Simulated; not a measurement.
# Mo4Li4S8, a composed functional: a self-consistent calculation at fixed positions

Program: an electronic-structure code (development build), plane waves with its own PAW datasets. The cell matches entry 1531962 of the Crystallography Open Database, at 0.986 times its volume per atom.

## Input

Lengths are in Å, energies in eV and positions fractional. Keys for the starting density, mixing and convergence are left out.

```yaml
crystal:
  lattice:
    - [6.9306469, 0.0, 0.0]
    - [-3.18392704, 5.50140876, 0.0]
    - [0.10096867, 0.23404744, 6.2157342]
  atoms:
    - { symbol: Mo, position: [0.506, 0.7342, 0.5138] }
    - { symbol: Mo, position: [0.494, 0.2658, 0.4862] }
    - { symbol: Li, position: [0.03, 0.7481, 0.013] }
    - { symbol: Li, position: [0.97, 0.2519, 0.987] }
    - { symbol: Mo, position: [0.9187, 0.7251, 0.4977] }
    - { symbol: Mo, position: [0.0813, 0.2749, 0.5023] }
    - { symbol: S, position: [0.1033, 0.5369, 0.7569] }
    - { symbol: S, position: [0.8967, 0.4631, 0.2431] }
    - { symbol: S, position: [0.6638, 0.5628, 0.7863] }
    - { symbol: S, position: [0.3362, 0.4372, 0.2137] }
    - { symbol: S, position: [0.1349, 0.0158, 0.771] }
    - { symbol: S, position: [0.8651, 0.9842, 0.229] }
    - { symbol: S, position: [0.6979, 0.0736, 0.7441] }
    - { symbol: S, position: [0.3021, 0.9264, 0.2559] }
    - { symbol: Li, position: [0.537, 0.7356, 0.009] }
    - { symbol: Li, position: [0.463, 0.2644, 0.991] }
kpoints:
  mp_grid: { grid: [3, 4, 3], shift: [0.5, 0.5, 0.5] }
magnetization:
  spin_polarized: false
scf:
  occupations: { method: fermi_dirac }
  lower_state_search: "off"
hamiltonian:
  pseudopotentials: { kind: paw }
  xc:
    exchange: { pbe: { weight: 1.0, kappa: 0.588, mu: 0.2735 } }
    correlation: pbe
basis:
  ecutwfc: 420
```

## Result

- Free energy: -28039.1931 eV per cell, -1752.4496 eV per atom (its zero depends on the PAW datasets)
- Energy extrapolated to zero smearing: -28039.1607 eV per cell
- Valence electrons: 116
- k-points at the start of the run: 18
- Spin: not polarised

Electrons near each atom are the smooth valence density's integral over a sphere (radii in Å: Mo 1.40, Li 1.40, S 1.32). The spheres may overlap, only waves up to 11 Å⁻¹ are summed, and the values aren't ionic charges.

| Atom | Electrons |
|---|---|
| Mo 1 | 12.53 |
| Mo 2 | 12.53 |
| Li 3 | 3.83 |
| Li 4 | 3.83 |
| Mo 5 | 12.86 |
| Mo 6 | 12.86 |
| S 7 | 5.56 |
| S 8 | 5.56 |
| S 9 | 5.64 |
| S 10 | 5.64 |
| S 11 | 5.51 |
| S 12 | 5.51 |
| S 13 | 5.44 |
| S 14 | 5.44 |
| Li 15 | 3.39 |
| Li 16 | 3.39 |

Long-wave Fourier components of the smooth valence density, as the integral over the cell of the density times exp(-iG·r), in electrons:

| h k l | d, Å | Re | Im |
|---|---|---|---|
| 0 0 1 | 6.216 | -33.8 | 0.00 |
| 1 0 0 | 5.995 | 3.12 | 0.00 |
| 1 -1 0 | 5.728 | 11.1 | 0.00 |
| 0 1 0 | 5.497 | -6.43 | 0.00 |
| 1 0 1 | 4.388 | -0.69 | 0.00 |
| 1 0 -1 | 4.246 | 6.10 | 0.00 |
| 1 -1 -1 | 4.229 | -6.20 | 0.00 |
| 0 1 1 | 4.197 | 2.26 | 0.00 |
| 1 -1 1 | 4.196 | -8.31 | 0.00 |
| 0 1 -1 | 4.043 | 4.70 | 0.00 |
| 2 -1 0 | 3.460 | 0.99 | 0.00 |
| 1 1 0 | 3.309 | -7.85 | 0.00 |
| 1 -2 0 | 3.173 | -1.31 | 0.00 |
| 0 0 2 | 3.108 | 17.5 | 0.00 |

This state isn't known to be the ground state.
